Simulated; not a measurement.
# O8K6Tl2, PBE: a self-consistent calculation at fixed positions

Program: an electronic-structure code (development build), plane waves with its own PAW datasets. The cell is a known structure type with other elements put in, at an estimated volume. It was generated, and needn't be a real material.

## Input

Lengths are in Å, energies in eV and positions fractional. Keys for the starting density, mixing and convergence are left out.

```yaml
crystal:
  lattice:
    - [6.483918, 0.0, 0.0]
    - [-1.766812, 6.386062, 0.0]
    - [-0.866334, -1.860112, 7.406907]
  atoms:
    - { symbol: O, position: [0.0162, 0.1015, 0.2333] }
    - { symbol: O, position: [0.9838, 0.8985, 0.7667] }
    - { symbol: K, position: [0.1629, 0.768, 0.1675] }
    - { symbol: K, position: [0.8371, 0.232, 0.8325] }
    - { symbol: O, position: [0.1826, 0.5563, 0.4253] }
    - { symbol: O, position: [0.8174, 0.4437, 0.5747] }
    - { symbol: O, position: [0.7628, 0.4766, 0.147] }
    - { symbol: O, position: [0.2372, 0.5234, 0.853] }
    - { symbol: Tl, position: [0.83999, 0.29928, 0.31531] }
    - { symbol: Tl, position: [0.16001, 0.70072, 0.68469] }
    - { symbol: K, position: [0.3489, 0.2271, 0.5393] }
    - { symbol: K, position: [0.6511, 0.7729, 0.4607] }
    - { symbol: O, position: [0.5508, 0.0606, 0.2698] }
    - { symbol: O, position: [0.4492, 0.9394, 0.7302] }
    - { symbol: K, position: [0.3304, 0.226, 0.0241] }
    - { symbol: K, position: [0.6696, 0.774, 0.9759] }
kpoints:
  mp_grid: { grid: [3, 3, 3], shift: [0.5, 0.0, 0.5] }
magnetization:
  spin_polarized: false
scf:
  occupations: { method: fermi_dirac, width: 0.0501 }
  lower_state_search: "off"
hamiltonian:
  pseudopotentials: { kind: paw }
  xc: pbe
basis:
  ecutwfc: 420
```

## Result

- Free energy: -36646.4056 eV per cell, -2290.4003 eV per atom (its zero depends on the PAW datasets)
- Energy extrapolated to zero smearing: -36646.3026 eV per cell
- Valence electrons: 128
- k-points at the start of the run: 14
- Spin: not polarised

Electrons near each atom are the smooth valence density's integral over a sphere (radii in Å: O 0.95, K 1.40, Tl 1.40). The spheres may overlap, only waves up to 11 Å⁻¹ are summed, and the values aren't ionic charges.

| Atom | Electrons |
|---|---|
| O 1 | 5.53 |
| O 2 | 5.53 |
| K 3 | 7.89 |
| K 4 | 7.89 |
| O 5 | 5.52 |
| O 6 | 5.52 |
| O 7 | 5.55 |
| O 8 | 5.55 |
| Tl 9 | 11.76 |
| Tl 10 | 11.76 |
| K 11 | 7.85 |
| K 12 | 7.85 |
| O 13 | 5.52 |
| O 14 | 5.52 |
| K 15 | 7.87 |
| K 16 | 7.87 |

Long-wave Fourier components of the smooth valence density, as its integral over the cell times exp(-iG·r), in electrons:

| h k l | d, Å | Re | Im |
|---|---|---|---|
| 0 0 1 | 7.407 | -4.44 | 0.00 |
| 0 1 0 | 6.194 | -2.64 | 0.00 |
| 1 0 0 | 6.151 | 9.49 | 0.00 |
| 0 1 -1 | 5.449 | 20.4 | 0.00 |
| 1 -1 0 | 5.207 | -21.1 | 0.00 |
| 1 0 -1 | 5.206 | -13.2 | 0.00 |
| 1 -1 1 | 4.375 | 8.71 | 0.00 |
| 1 0 1 | 4.367 | 11.5 | 0.00 |
| 0 1 1 | 4.267 | -8.09 | 0.00 |
| 1 -1 -1 | 4.154 | 12.3 | 0.00 |
| 1 1 -1 | 3.836 | 15.3 | 0.00 |
| 1 1 0 | 3.831 | -0.88 | 0.00 |
| 0 0 2 | 3.704 | -12.0 | 0.00 |
| 0 1 -2 | 3.587 | -21.6 | 0.00 |

This state isn't known to be the ground state.
